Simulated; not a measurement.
# Sc2F5, r2SCAN: a self-consistent calculation at fixed positions

Program: an electronic-structure code (development build), plane waves with its own PAW datasets. The cell is a crystal's, with a point defect. It was generated, and needn't be a real material.

## Input

Lengths are in Å, energies in eV and positions fractional. Keys for the starting density, mixing and convergence are left out.

```yaml
crystal:
  lattice:
    - [2.655796, 4.530653, -0.008027]
    - [-2.649554, 4.52705, 0.008726]
    - [-0.016881, -3.018878, 4.707088]
  atoms:
    - { symbol: Sc, position: [0.024479, 0.995555, 0.992747] }
    - { symbol: Sc, position: [0.501321, 0.478178, 0.50652] }
    - { symbol: F, position: [0.863564, 0.248227, 0.75688] }
    - { symbol: F, position: [0.240488, 0.649527, 0.750597] }
    - { symbol: F, position: [0.138817, 0.735516, 0.249707] }
    - { symbol: F, position: [0.339316, 0.137569, 0.230529] }
    - { symbol: F, position: [0.751843, 0.35102, 0.242854] }
kpoints:
  mp_grid: { grid: [4, 4, 4], shift: [0.0, 0.0, 0.0] }
magnetization:
  spin_polarized: false
scf:
  occupations: { method: fermi_dirac, width: 0.1245 }
  lower_state_search: "off"
hamiltonian:
  pseudopotentials: { kind: paw }
  xc: r2scan
basis:
  ecutwfc: 500
```

## Result

- Free energy: -8341.8089 eV per cell, -1191.6870 eV per atom (its zero depends on the PAW datasets)
- Energy extrapolated to zero smearing: -8341.7472 eV per cell
- Valence electrons: 57
- k-points at the start of the run: 36
- Spin: not polarised

Electrons near each atom are the smooth valence density's integral over a sphere (radii in Å: Sc 1.40, F 0.96). The spheres may overlap, only waves up to 11 Å⁻¹ are summed, and the values aren't ionic charges.

| Atom | Electrons |
|---|---|
| Sc 1 | 10.47 |
| Sc 2 | 9.95 |
| F 3 | 6.81 |
| F 4 | 6.81 |
| F 5 | 6.75 |
| F 6 | 6.84 |
| F 7 | 6.75 |

Long-wave Fourier components of the smooth valence density, as its integral over the cell times exp(-iG·r), in electrons:

| h k l | d, Å | Re | Im |
|---|---|---|---|
| 0 0 1 | 4.707 | 1.38 | -5.69 |
| 0 1 0 | 4.359 | -3.80 | -5.58 |
| 1 0 0 | 4.350 | 5.19 | -6.46 |
| 1 1 -1 | 4.312 | -0.13 | -9.31 |
| 1 0 -1 | 3.852 | 16.6 | -4.93 |
| 0 1 -1 | 3.830 | 17.1 | 3.34 |
| 1 1 0 | 3.812 | 26.9 | -0.28 |
| 0 1 1 | 2.803 | 10.0 | -2.75 |
| 1 0 1 | 2.789 | 9.57 | 1.97 |
| 1 1 -2 | 2.784 | 0.74 | -1.12 |
| 1 -1 0 | 2.653 | -3.87 | -6.45 |
| 2 1 -1 | 2.626 | 0.24 | 1.58 |
| 1 2 -1 | 2.623 | 2.17 | -3.36 |
| 1 0 -2 | 2.410 | -3.37 | 1.46 |

This state isn't known to be the ground state.
